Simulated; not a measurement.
# N2Ag2O2C2, PBE: a self-consistent calculation at fixed positions

Program: an electronic-structure code (development build), plane waves with its own PAW datasets. The cell is strained, with displaced atoms. It was generated, and needn't be a real material.

## Input

Lengths are in Å, energies in eV and positions fractional. Keys for the starting density, mixing and convergence are left out.

```yaml
crystal:
  lattice:
    - [5.453179, -0.038651, -0.055079]
    - [-0.045, 6.644585, -0.148073]
    - [-0.034378, -0.079381, 3.48642]
  atoms:
    - { symbol: "N", position: [0.780557, 0.252221, 0.218929] }
    - { symbol: "N", position: [0.199729, 0.744138, 0.76668] }
    - { symbol: Ag, position: [0.01897, 0.997064, 0.016094] }
    - { symbol: Ag, position: [0.988495, 0.502166, 0.997744] }
    - { symbol: O, position: [0.375955, 0.247777, 0.428062] }
    - { symbol: O, position: [0.615192, 0.747334, 0.560142] }
    - { symbol: C, position: [0.577955, 0.252663, 0.336292] }
    - { symbol: C, position: [0.414412, 0.750365, 0.661937] }
kpoints:
  mp_grid: { grid: [4, 3, 5], shift: [0.0, 0.0, 0.0] }
magnetization:
  spin_polarized: false
scf:
  occupations: { method: methfessel_paxton, width: 0.2298 }
  lower_state_search: "off"
hamiltonian:
  pseudopotentials: { kind: paw }
  xc: pbe
basis:
  ecutwfc: 420
```

## Result

- Free energy: -17582.5674 eV per cell, -2197.8209 eV per atom (its zero depends on the PAW datasets)
- Energy extrapolated to zero smearing: -17582.5674 eV per cell
- Valence electrons: 68
- k-points at the start of the run: 31
- Spin: not polarised

Electrons near each atom are the smooth valence density's integral over a sphere (radii in Å: N 1.02, Ag 1.40, O 0.95, C 1.06). The spheres may overlap, only waves up to 11 Å⁻¹ are summed, and the values aren't ionic charges.

| Atom | Electrons |
|---|---|
| N 1 | 5.40 |
| N 2 | 5.31 |
| Ag 3 | 17.96 |
| Ag 4 | 17.96 |
| O 5 | 6.05 |
| O 6 | 6.03 |
| C 7 | 5.84 |
| C 8 | 5.64 |

Long-wave Fourier components of the smooth valence density, as its integral over the cell times exp(-iG·r), in electrons:

| h k l | d, Å | Re | Im |
|---|---|---|---|
| 0 1 0 | 6.639 | -0.31 | 0.53 |
| 1 0 0 | 5.452 | 21.7 | -0.98 |
| 1 -1 0 | 4.244 | -3.87 | -3.83 |
| 1 1 0 | 4.184 | 3.66 | -2.06 |
| 0 0 1 | 3.483 | 17.5 | -1.51 |
| 0 2 0 | 3.320 | 5.55 | -0.23 |
| 0 1 -1 | 3.143 | 14.3 | 1.55 |
| 0 1 1 | 3.029 | -14.0 | -1.60 |
| 1 0 -1 | 2.963 | 27.1 | 0.32 |
| 1 0 1 | 2.909 | 37.9 | -0.58 |
| 1 -2 0 | 2.854 | 32.6 | -0.64 |
| 1 2 0 | 2.817 | 31.8 | -0.23 |
| 1 1 -1 | 2.737 | 1.58 | -0.46 |
| 2 0 0 | 2.726 | 19.9 | -1.65 |

This state isn't known to be the ground state.
